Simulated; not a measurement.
# Zr3Sn, r2SCAN: a self-consistent calculation at fixed positions

Program: an electronic-structure code (development build), plane waves with its own PAW datasets. The cell is a known structure type with other elements put in, then strained and with its atoms displaced. It was generated, and needn't be a real material.

## Input

Lengths are in Å, energies in eV and positions fractional. Keys for the starting density, mixing and convergence are left out.

```yaml
crystal:
  lattice:
    - [4.320636, -0.024168, -0.048792]
    - [-0.024168, 4.324593, 0.00868]
    - [-0.048792, 0.00868, 4.321514]
  atoms:
    - { symbol: Zr, position: [0.997073, 0.506195, 0.51026] }
    - { symbol: Zr, position: [0.507136, 0.99085, 0.487243] }
    - { symbol: Zr, position: [0.503138, 0.512749, 0.002187] }
    - { symbol: Sn, position: [0.990597, 0.996792, 0.003207] }
kpoints:
  mp_grid: { grid: [4, 4, 4], shift: [0.0, 0.5, 0.5] }
magnetization:
  spin_polarized: false
scf:
  occupations: { method: fermi_dirac }
  lower_state_search: "off"
hamiltonian:
  pseudopotentials: { kind: paw }
  xc: r2scan
basis:
  ecutwfc: 500
```

## Result

- Free energy: -18624.9492 eV per cell, -4656.2373 eV per atom (its zero depends on the PAW datasets)
- Energy extrapolated to zero smearing: -18624.8769 eV per cell
- Valence electrons: 50
- k-points at the start of the run: 32
- Spin: not polarised

Electrons near each atom are the smooth valence density's integral over a sphere (radii in Å: Zr 1.40, Sn 1.40). The spheres may overlap, only waves up to 11 Å⁻¹ are summed, and the values aren't ionic charges.

| Atom | Electrons |
|---|---|
| Zr 1 | 10.24 |
| Zr 2 | 10.24 |
| Zr 3 | 10.24 |
| Sn 4 | 12.61 |

Long-wave Fourier components of the smooth valence density, as its integral over the cell times exp(-iG·r), in electrons:

| h k l | d, Å | Re | Im |
|---|---|---|---|
| 0 1 0 | 4.324 | 2.16 | 1.71 |
| 0 0 1 | 4.321 | 2.18 | -0.47 |
| 1 0 0 | 4.320 | 2.12 | 1.33 |
| 1 0 -1 | 3.090 | 2.31 | -0.58 |
| 1 -1 0 | 3.073 | 2.39 | 0.97 |
| 0 1 1 | 3.062 | 2.42 | -0.90 |
| 0 1 -1 | 3.051 | 2.37 | 1.02 |
| 1 1 0 | 3.039 | 2.30 | 0.09 |
| 1 0 1 | 3.021 | 2.35 | 1.01 |
| 1 -1 -1 | 2.527 | 20.9 | 0.47 |
| 1 1 -1 | 2.501 | 20.7 | 0.17 |
| 1 -1 1 | 2.482 | 20.5 | 0.20 |
| 1 1 1 | 2.471 | 20.3 | -0.08 |
| 0 2 0 | 2.162 | 16.6 | -0.26 |

This state isn't known to be the ground state.
